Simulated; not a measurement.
# YSn3, PBE: a self-consistent calculation at fixed positions

Program: an electronic-structure code (development build), plane waves with its own PAW datasets. The cell is a known structure type with other elements put in, at an estimated volume. It was generated, and needn't be a real material.

## Input

Lengths are in Å, energies in eV and positions fractional. Keys for the starting density, mixing and convergence are left out.

```yaml
crystal:
  lattice:
    - [4.703322, 0.0, 0.0]
    - [0.0, 4.703322, 0.0]
    - [0.0, 0.0, 4.703322]
  atoms:
    - { symbol: "Y", position: [0.0, 0.0, 0.0] }
    - { symbol: Sn, position: [0.0, 0.5, 0.5] }
    - { symbol: Sn, position: [0.5, 0.0, 0.5] }
    - { symbol: Sn, position: [0.5, 0.5, 0.0] }
kpoints:
  mp_grid: { grid: [4, 4, 4], shift: [0.5, 0.5, 0.5] }
magnetization:
  spin_polarized: false
scf:
  occupations: { method: fermi_dirac }
  lower_state_search: "off"
hamiltonian:
  pseudopotentials: { kind: paw }
  xc: pbe
basis:
  ecutwfc: 420
```

## Result

- Free energy: -21923.0899 eV per cell, -5480.7725 eV per atom (its zero depends on the PAW datasets)
- Energy extrapolated to zero smearing: -21923.0412 eV per cell
- Valence electrons: 53
- k-points at the start of the run: 4
- Spin: not polarised

Electrons near each atom are the smooth valence density's integral over a sphere (radii in Å: Y 1.40, Sn 1.40). The spheres may overlap, only waves up to 11 Å⁻¹ are summed, and the values aren't ionic charges.

| Atom | Electrons |
|---|---|
| Y 1 | 8.85 |
| Sn 2 | 12.23 |
| Sn 3 | 12.23 |
| Sn 4 | 12.23 |

Long-wave Fourier components of the smooth valence density, as its integral over the cell times exp(-iG·r), in electrons:

| h k l | d, Å | Re | Im |
|---|---|---|---|
| 0 0 1 | 4.703 | -3.17 | 0.00 |
| 0 1 0 | 4.703 | -3.17 | 0.00 |
| 1 0 0 | 4.703 | -3.17 | 0.00 |
| 0 1 1 | 3.326 | -3.10 | 0.00 |
| 0 1 -1 | 3.326 | -3.10 | 0.00 |
| 1 0 1 | 3.326 | -3.10 | 0.00 |
| 1 0 -1 | 3.326 | -3.10 | 0.00 |
| 1 1 0 | 3.326 | -3.10 | 0.00 |
| 1 -1 0 | 3.326 | -3.10 | 0.00 |
| 1 1 1 | 2.716 | 26.8 | 0.00 |
| 1 1 -1 | 2.716 | 26.8 | 0.00 |
| 1 -1 1 | 2.716 | 26.8 | 0.00 |
| 1 -1 -1 | 2.716 | 26.8 | 0.00 |
| 0 0 2 | 2.352 | 22.8 | 0.00 |

This state isn't known to be the ground state.
